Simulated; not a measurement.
# Na2Si2O8, BLYP: a self-consistent calculation at fixed positions

Program: an electronic-structure code (development build), plane waves with its own PAW datasets. The cell is a known structure type with other elements put in, at an estimated volume. It was generated, and needn't be a real material.

## Input

Lengths are in Å, energies in eV and positions fractional. Keys for the starting density, mixing and convergence are left out.

```yaml
crystal:
  lattice:
    - [3.409085, 3.122419, 0.0]
    - [3.409085, -3.122419, 0.0]
    - [0.0, 0.0, -6.773094]
  atoms:
    - { symbol: Na, position: [0.6552, 0.3448, 0.75] }
    - { symbol: Na, position: [0.3448, 0.6552, 0.25] }
    - { symbol: Si, position: [0.1608, 0.8392, 0.75] }
    - { symbol: Si, position: [0.8392, 0.1608, 0.25] }
    - { symbol: O, position: [0.292, 0.708, 0.9154] }
    - { symbol: O, position: [0.708, 0.292, 0.4154] }
    - { symbol: O, position: [0.708, 0.292, 0.0846] }
    - { symbol: O, position: [0.292, 0.708, 0.5846] }
    - { symbol: O, position: [0.1956, 0.1332, 0.75] }
    - { symbol: O, position: [0.8044, 0.8668, 0.25] }
    - { symbol: O, position: [0.1332, 0.1956, 0.25] }
    - { symbol: O, position: [0.8668, 0.8044, 0.75] }
kpoints:
  mp_grid: { grid: [4, 4, 3], shift: [0.5, 0.5, 0.0] }
magnetization:
  spin_polarized: false
scf:
  occupations: { method: fermi_dirac }
  lower_state_search: "off"
hamiltonian:
  pseudopotentials: { kind: paw }
  xc: blyp
basis:
  ecutwfc: 420
```

## Result

- Free energy: -8793.7110 eV per cell, -732.8093 eV per atom (its zero depends on the PAW datasets)
- Energy extrapolated to zero smearing: -8793.4099 eV per cell
- Valence electrons: 74
- k-points at the start of the run: 12
- Spin: not polarised

Electrons near each atom are the smooth valence density's integral over a sphere (radii in Å: Na 1.40, Si 1.40, O 0.95). The spheres may overlap, only waves up to 11 Å⁻¹ are summed, and the values aren't ionic charges.

| Atom | Electrons |
|---|---|
| Na 1 | 8.40 |
| Na 2 | 8.40 |
| Si 3 | 12.64 |
| Si 4 | 12.64 |
| O 5 | 5.81 |
| O 6 | 5.81 |
| O 7 | 5.81 |
| O 8 | 5.81 |
| O 9 | 5.82 |
| O 10 | 5.82 |
| O 11 | 5.82 |
| O 12 | 5.82 |

Long-wave Fourier components of the smooth valence density, as its integral over the cell times exp(-iG·r), in electrons:

| h k l | d, Å | Re | Im |
|---|---|---|---|
| 0 1 0 | 4.605 | -1.21 | 0.00 |
| 1 0 0 | 4.605 | -1.21 | 0.00 |
| 0 1 1 | 3.808 | -2.70 | 0.00 |
| 0 1 -1 | 3.808 | 2.70 | 0.00 |
| 1 0 1 | 3.808 | 2.70 | 0.00 |
| 1 0 -1 | 3.808 | -2.70 | 0.00 |
| 1 1 0 | 3.409 | 26.8 | 0.00 |
| 0 0 2 | 3.386 | -26.5 | 0.00 |
| 1 -1 0 | 3.122 | -4.86 | 0.00 |
| 1 -1 1 | 2.836 | 16.0 | 0.00 |
| 1 -1 -1 | 2.836 | -16.0 | 0.00 |
| 0 1 2 | 2.728 | -4.37 | 0.00 |
| 0 1 -2 | 2.728 | -4.37 | 0.00 |
| 1 0 2 | 2.728 | -4.37 | 0.00 |

This state isn't known to be the ground state.
